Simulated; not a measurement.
# AuAgCs2Cl6, r2SCAN: a self-consistent calculation at fixed positions

Program: an electronic-structure code (development build), plane waves with its own PAW datasets. The cell is strained, with displaced atoms. It was generated, and needn't be a real material.

## Input

Lengths are in Å, energies in eV and positions fractional. Keys for the starting density, mixing and convergence are left out.

```yaml
crystal:
  lattice:
    - [0.01842, 7.290202, 0.035649]
    - [7.248208, 0.01842, 0.00541]
    - [3.629278, 3.627719, -5.356837]
  atoms:
    - { symbol: Au, position: [0.001682, 0.978509, 0.001174] }
    - { symbol: Ag, position: [0.535741, 0.504918, 0.958751] }
    - { symbol: Cs, position: [0.73399, 0.239023, 0.522274] }
    - { symbol: Cs, position: [0.261924, 0.760119, 0.49527] }
    - { symbol: Cl, position: [0.281381, 0.260096, 0.428544] }
    - { symbol: Cl, position: [0.703862, 0.74593, 0.599331] }
    - { symbol: Cl, position: [0.221343, 0.249161, 0.975878] }
    - { symbol: Cl, position: [0.194309, 0.783934, 0.996311] }
    - { symbol: Cl, position: [0.725882, 0.809279, 0.042959] }
    - { symbol: Cl, position: [0.727679, 0.203138, 0.044501] }
kpoints:
  mp_grid: { grid: [3, 3, 4], shift: [0.5, 0.0, 0.5] }
magnetization:
  spin_polarized: false
scf:
  occupations: { method: fermi_dirac }
  lower_state_search: "off"
hamiltonian:
  pseudopotentials: { kind: paw }
  xc: r2scan
basis:
  ecutwfc: 500
```

## Result

- Free energy: -38650.2700 eV per cell, -3865.0270 eV per atom (its zero depends on the PAW datasets)
- Energy extrapolated to zero smearing: -38650.2669 eV per cell
- Valence electrons: 98
- k-points at the start of the run: 18
- Spin: not polarised

Electrons near each atom are the smooth valence density's integral over a sphere (radii in Å: Au 1.40, Ag 1.40, Cs 1.40, Cl 1.28). The spheres may overlap, only waves up to 11 Å⁻¹ are summed, and the values aren't ionic charges.

| Atom | Electrons |
|---|---|
| Au 1 | 18.34 |
| Ag 2 | 18.42 |
| Cs 3 | 6.68 |
| Cs 4 | 6.69 |
| Cl 5 | 6.22 |
| Cl 6 | 6.61 |
| Cl 7 | 6.22 |
| Cl 8 | 6.65 |
| Cl 9 | 6.39 |
| Cl 10 | 6.22 |

Long-wave Fourier components of the smooth valence density, as the integral over the cell of the density times exp(-iG·r), in electrons:

| h k l | d, Å | Re | Im |
|---|---|---|---|
| 1 0 0 | 6.062 | -2.64 | 3.75 |
| 0 1 0 | 6.014 | 4.97 | 2.37 |
| 1 0 1 | 6.007 | 1.82 | -0.05 |
| 0 1 1 | 6.006 | 0.18 | -2.39 |
| 0 0 1 | 5.377 | 32.0 | 3.53 |
| 1 1 1 | 5.153 | 31.8 | 4.23 |
| 1 -1 0 | 5.127 | 30.8 | -3.18 |
| 1 1 0 | 3.735 | 26.7 | 0.59 |
| 1 -1 -1 | 3.722 | 27.3 | -8.25 |
| 1 1 2 | 3.706 | 30.9 | 6.57 |
| 1 -1 1 | 3.700 | 28.2 | 0.61 |
| 2 0 1 | 3.645 | 28.4 | -8.49 |
| 0 2 1 | 3.624 | 28.0 | 8.21 |
| 1 0 -1 | 3.229 | 5.46 | 6.60 |

This state isn't known to be the ground state.
